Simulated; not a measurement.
# Te2In3O6I2, r2SCAN: a self-consistent calculation at fixed positions

Program: an electronic-structure code (development build), plane waves with its own PAW datasets. The cell is a known structure type with other elements put in, at an estimated volume. It was generated, and needn't be a real material.

## Input

Lengths are in Å, energies in eV and positions fractional. Keys for the starting density, mixing and convergence are left out.

```yaml
crystal:
  lattice:
    - [-8.983984, 0.0, 0.0]
    - [-1.525696, -3.43921, 4.871504]
    - [-1.525696, 3.43921, 4.871504]
  atoms:
    - { symbol: Te, position: [0.76057, 0.66206, 0.66206] }
    - { symbol: Te, position: [0.23943, 0.33794, 0.33794] }
    - { symbol: In, position: [0.64117, 0.08294, 0.08294] }
    - { symbol: In, position: [0.35883, 0.91706, 0.91706] }
    - { symbol: O, position: [0.6325, 0.3858, 0.779] }
    - { symbol: O, position: [0.3675, 0.221, 0.6142] }
    - { symbol: O, position: [0.3675, 0.6142, 0.221] }
    - { symbol: O, position: [0.6325, 0.779, 0.3858] }
    - { symbol: In, position: [0.5, 0.5, 0.5] }
    - { symbol: O, position: [0.3717, 0.1405, 0.1405] }
    - { symbol: O, position: [0.6283, 0.8595, 0.8595] }
    - { symbol: I, position: [0.86042, 0.21243, 0.21243] }
    - { symbol: I, position: [0.13958, 0.78757, 0.78757] }
kpoints:
  mp_grid: { grid: [2, 3, 3], shift: [0.5, 0.5, 0.5] }
magnetization:
  spin_polarized: false
scf:
  occupations: { method: fermi_dirac }
  lower_state_search: "off"
hamiltonian:
  pseudopotentials: { kind: paw }
  xc: r2scan
basis:
  ecutwfc: 500
```

## Result

- Free energy: -49287.8586 eV per cell, -3791.3737 eV per atom (its zero depends on the PAW datasets)
- Energy extrapolated to zero smearing: -49287.7836 eV per cell
- Valence electrons: 141
- k-points at the start of the run: 6
- Spin: not polarised

Electrons near each atom are the smooth valence density's integral over a sphere (radii in Å: Te 1.40, In 1.40, O 0.95, I 1.40). The spheres may overlap, only waves up to 11 Å⁻¹ are summed, and the values aren't ionic charges.

| Atom | Electrons |
|---|---|
| Te 1 | 14.09 |
| Te 2 | 14.09 |
| In 3 | 11.51 |
| In 4 | 11.51 |
| O 5 | 5.70 |
| O 6 | 5.70 |
| O 7 | 5.70 |
| O 8 | 5.70 |
| In 9 | 11.48 |
| O 10 | 5.63 |
| O 11 | 5.63 |
| I 12 | 15.12 |
| I 13 | 15.12 |

Long-wave Fourier components of the smooth valence density, as its integral over the cell times exp(-iG·r), in electrons:

| h k l | d, Å | Re | Im |
|---|---|---|---|
| 1 0 0 | 8.573 | -28.5 | 0.00 |
| 0 0 1 | 5.619 | 1.50 | 0.00 |
| 0 1 0 | 5.619 | 1.50 | 0.00 |
| 1 0 1 | 5.122 | 0.02 | 0.00 |
| 1 1 0 | 5.122 | 0.02 | 0.00 |
| 1 1 1 | 4.913 | 12.6 | 0.00 |
| 0 1 1 | 4.872 | -6.27 | 0.00 |
| 1 0 -1 | 4.367 | 3.16 | 0.00 |
| 1 -1 0 | 4.367 | 3.16 | 0.00 |
| 2 0 0 | 4.287 | -24.8 | 0.00 |
| 2 1 1 | 3.837 | 11.1 | 0.00 |
| 1 -1 -1 | 3.778 | -79.8 | 0.00 |
| 2 0 1 | 3.732 | 21.4 | 0.00 |
| 2 1 0 | 3.732 | 21.4 | 0.00 |

This state isn't known to be the ground state.
